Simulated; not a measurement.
# Mg2Ti2O6, a composed functional: a self-consistent calculation at fixed positions

Program: an electronic-structure code (development build), plane waves with its own PAW datasets. The cell matches entry 9010587 of the Crystallography Open Database, at 0.982 times its volume per atom.

## Input

Lengths are in Å, energies in eV and positions fractional. Keys for the starting density, mixing and convergence are left out.

```yaml
crystal:
  lattice:
    - [2.513147, 4.352898, 0.0]
    - [-2.513147, 4.352898, 0.0]
    - [-2.513147, 1.450963, 4.606603]
  atoms:
    - { symbol: Mg, position: [0.35986, 0.28028, 0.07958] }
    - { symbol: Mg, position: [0.64014, 0.71972, 0.92042] }
    - { symbol: Ti, position: [0.1459, 0.7082, 0.4377] }
    - { symbol: Ti, position: [0.8541, 0.2918, 0.5623] }
    - { symbol: O, position: [0.5649, 0.21076, 0.73725] }
    - { symbol: O, position: [0.22434, 0.82765, 0.73725] }
    - { symbol: O, position: [0.94801, 0.48709, 0.73725] }
    - { symbol: O, position: [0.4351, 0.78924, 0.26275] }
    - { symbol: O, position: [0.77566, 0.17235, 0.26275] }
    - { symbol: O, position: [0.05199, 0.51291, 0.26275] }
kpoints:
  mp_grid: { grid: [4, 5, 4], shift: [0.0, 0.0, 0.5] }
magnetization:
  spin_polarized: false
scf:
  occupations: { method: fermi_dirac }
  lower_state_search: "off"
hamiltonian:
  pseudopotentials: { kind: paw }
  xc: { exchange: { slater: 0.44, rpw86: 0.56 }, correlation: vwn5 }
basis:
  ecutwfc: 420
```

## Result

- Free energy: -12293.1425 eV per cell, -1229.3142 eV per atom (its zero depends on the PAW datasets)
- Energy extrapolated to zero smearing: -12293.1425 eV per cell
- Valence electrons: 80
- k-points at the start of the run: 40
- Spin: not polarised

Electrons near each atom are the smooth valence density's integral over a sphere (radii in Å: Mg 1.40, Ti 1.40, O 0.95). The spheres may overlap, only waves up to 11 Å⁻¹ are summed, and the values aren't ionic charges.

| Atom | Electrons |
|---|---|
| Mg 1 | 9.66 |
| Mg 2 | 9.66 |
| Ti 3 | 12.24 |
| Ti 4 | 12.24 |
| O 5 | 5.81 |
| O 6 | 5.81 |
| O 7 | 5.81 |
| O 8 | 5.81 |
| O 9 | 5.81 |
| O 10 | 5.81 |

Long-wave Fourier components of the smooth valence density, as its integral over the cell times exp(-iG·r), in electrons:

| h k l | d, Å | Re | Im |
|---|---|---|---|
| 0 0 1 | 4.607 | -5.14 | 0.00 |
| 1 0 0 | 4.152 | 2.50 | 0.00 |
| 0 1 1 | 4.152 | 2.50 | 0.00 |
| 1 1 0 | 4.152 | 2.50 | 0.00 |
| 1 1 1 | 3.683 | -10.0 | 0.00 |
| 0 1 0 | 3.683 | -10.0 | 0.00 |
| 1 0 -1 | 3.683 | -10.0 | 0.00 |
| 0 1 2 | 2.706 | -21.9 | 0.00 |
| 1 0 1 | 2.706 | -21.9 | 0.00 |
| 1 1 -1 | 2.706 | -21.9 | 0.00 |
| 1 -1 -1 | 2.513 | 13.9 | 0.00 |
| 1 2 1 | 2.513 | 13.9 | 0.00 |
| 2 1 0 | 2.513 | 13.9 | 0.00 |
| 0 1 -1 | 2.333 | 1.31 | 0.00 |

This state isn't known to be the ground state.
